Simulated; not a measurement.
# In4Li8Au4, r2SCAN: a self-consistent calculation at fixed positions

Program: an electronic-structure code (development build), plane waves with its own PAW datasets. The cell is a slab in vacuum. It was generated, and needn't be a real material.

## Input

Lengths are in Å, energies in eV and positions fractional. Keys for the starting density, mixing and convergence are left out.

```yaml
crystal:
  lattice:
    - [4.569228, 0.0, 0.0]
    - [2.280362, -3.96187, 0.0]
    - [0.0, 0.0, 25.094258]
  atoms:
    - { symbol: In, position: [0.204172, 0.272951, 0.093344] }
    - { symbol: In, position: [0.639319, 0.494488, 0.24618] }
    - { symbol: In, position: [0.823258, 0.950508, 0.390216] }
    - { symbol: In, position: [0.204576, 0.168053, 0.53276] }
    - { symbol: Li, position: [0.589543, 0.51209, 0.121545] }
    - { symbol: Li, position: [0.88442, 0.832498, 0.282926] }
    - { symbol: Li, position: [0.188368, 0.137212, 0.424499] }
    - { symbol: Li, position: [0.520476, 0.59709, 0.585639] }
    - { symbol: Au, position: [0.833872, 0.922534, 0.050264] }
    - { symbol: Au, position: [0.212492, 0.185369, 0.203386] }
    - { symbol: Au, position: [0.543, 0.572281, 0.351491] }
    - { symbol: Au, position: [0.883811, 0.850777, 0.513292] }
    - { symbol: Li, position: [0.479119, 0.593807, 0.019401] }
    - { symbol: Li, position: [0.896488, 0.886035, 0.172056] }
    - { symbol: Li, position: [0.226999, 0.159891, 0.316659] }
    - { symbol: Li, position: [0.502129, 0.578393, 0.458266] }
kpoints:
  mp_grid: { grid: [5, 5, 1], shift: [0.0, 0.0, 0.0] }
magnetization:
  spin_polarized: false
scf:
  occupations: { method: fermi_dirac }
  lower_state_search: "off"
hamiltonian:
  pseudopotentials: { kind: paw }
  xc: r2scan
basis:
  ecutwfc: 500
```

## Result

- Free energy: -76747.1837 eV per cell, -4796.6990 eV per atom (its zero depends on the PAW datasets)
- Energy extrapolated to zero smearing: -76747.0942 eV per cell
- Valence electrons: 152
- k-points at the start of the run: 13
- Spin: not polarised

Electrons near each atom are the smooth valence density's integral over a sphere (radii in Å: In 1.40, Li 1.40, Au 1.40). The spheres may overlap, only waves up to 11 Å⁻¹ are summed, and the values aren't ionic charges.

| Atom | Electrons |
|---|---|
| In 1 | 11.56 |
| In 2 | 11.64 |
| In 3 | 11.59 |
| In 4 | 11.60 |
| Li 5 | 2.76 |
| Li 6 | 2.79 |
| Li 7 | 2.89 |
| Li 8 | 2.44 |
| Au 9 | 17.87 |
| Au 10 | 17.95 |
| Au 11 | 17.99 |
| Au 12 | 17.91 |
| Li 13 | 2.57 |
| Li 14 | 2.74 |
| Li 15 | 2.85 |
| Li 16 | 2.73 |

Long-wave Fourier components of the smooth valence density, as its integral over the cell times exp(-iG·r), in electrons:

| h k l | d, Å | Re | Im |
|---|---|---|---|
| 0 0 1 | 25.094 | -21.5 | -74.4 |
| 0 0 2 | 12.547 | 20.9 | -12.8 |
| 0 0 3 | 8.365 | -11.0 | -9.67 |
| 0 0 4 | 6.274 | 13.5 | -27.6 |
| 0 0 5 | 5.019 | -1.73 | 3.36 |
| 0 0 6 | 4.182 | 2.12 | -53.2 |
| 0 1 0 | 3.962 | 14.6 | -0.05 |
| 1 0 0 | 3.960 | 7.31 | 9.22 |
| 1 1 0 | 3.956 | -5.32 | 1.05 |
| 0 1 1 | 3.913 | -8.65 | -8.68 |
| 0 1 -1 | 3.913 | 6.79 | -17.1 |
| 1 0 1 | 3.912 | 4.20 | 0.57 |
| 1 0 -1 | 3.912 | -0.56 | -11.9 |
| 1 1 1 | 3.908 | -20.0 | 3.48 |

This state isn't known to be the ground state.
